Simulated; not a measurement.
# CAlF2H3, BLYP: a self-consistent calculation at fixed positions

Program: an electronic-structure code (development build), plane waves with its own PAW datasets. The system is an isolated atom, molecule or cluster in a periodic box.

## Input

Lengths are in Å, energies in eV and positions fractional. Keys for the starting density, mixing and convergence are left out.

```yaml
crystal:
  lattice:
    - [11.043627, 0.0, 0.0]
    - [0.0, 12.509063, 0.0]
    - [0.0, 0.0, 12.146777]
  atoms:
    - { symbol: C, position: [0.511543872, 0.580118313, 0.445888238] }
    - { symbol: Al, position: [0.46285591, 0.45071849, 0.520598763] }
    - { symbol: F, position: [0.44345696, 0.599705369, 0.359681146] }
    - { symbol: H, position: [0.508010134, 0.650735905, 0.502536163] }
    - { symbol: H, position: [0.60439024, 0.584054755, 0.410459115] }
    - { symbol: F, position: [0.39560976, 0.349264095, 0.445391896] }
    - { symbol: H, position: [0.496428493, 0.427359287, 0.640318854] }
kpoints:
  mp_grid: { grid: [1, 1, 1], shift: [0.0, 0.0, 0.0] }
magnetization:
  spin_polarized: false
scf:
  occupations: { method: fermi_dirac }
  lower_state_search: "off"
hamiltonian:
  pseudopotentials: { kind: paw }
  xc: blyp
basis:
  ecutwfc: 420
```

## Result

- Free energy: -2462.0290 eV per cell, -351.7184 eV per atom (its zero depends on the PAW datasets)
- Energy extrapolated to zero smearing: -2462.0290 eV per cell
- Valence electrons: 24
- k-points at the start of the run: 1
- Spin: not polarised

Electrons near each atom are the smooth valence density's integral over a sphere (radii in Å: C 1.06, Al 1.40, F 0.96, H 0.66). The spheres may overlap, only waves up to 11 Å⁻¹ are summed, and the values aren't ionic charges.

| Atom | Electrons |
|---|---|
| C 1 | 4.93 |
| Al 2 | 2.98 |
| F 3 | 6.90 |
| H 4 | 0.85 |
| H 5 | 0.86 |
| F 6 | 6.70 |
| H 7 | 0.71 |

Long-wave Fourier components of the smooth valence density, as its integral over the cell times exp(-iG·r), in electrons:

| h k l | d, Å | Re | Im |
|---|---|---|---|
| 0 1 0 | 12.509 | -17.8 | 0.23 |
| 0 0 1 | 12.147 | -19.5 | -8.47 |
| 1 0 0 | 11.044 | -21.0 | -6.42 |
| 0 1 1 | 8.714 | 16.7 | 7.10 |
| 0 1 -1 | 8.714 | 11.7 | -5.31 |
| 1 1 0 | 8.279 | 13.0 | 3.03 |
| 1 -1 0 | 8.279 | 18.4 | 5.21 |
| 1 0 1 | 8.171 | 14.1 | 12.6 |
| 1 0 -1 | 8.171 | 19.8 | -2.13 |
| 1 1 1 | 6.841 | -10.3 | -8.41 |
| 1 1 -1 | 6.841 | -9.03 | 1.96 |
| 1 -1 1 | 6.841 | -10.9 | -8.93 |
| 1 -1 -1 | 6.841 | -19.9 | 2.42 |
| 0 2 0 | 6.255 | 3.96 | -2.68 |

This state isn't known to be the ground state.
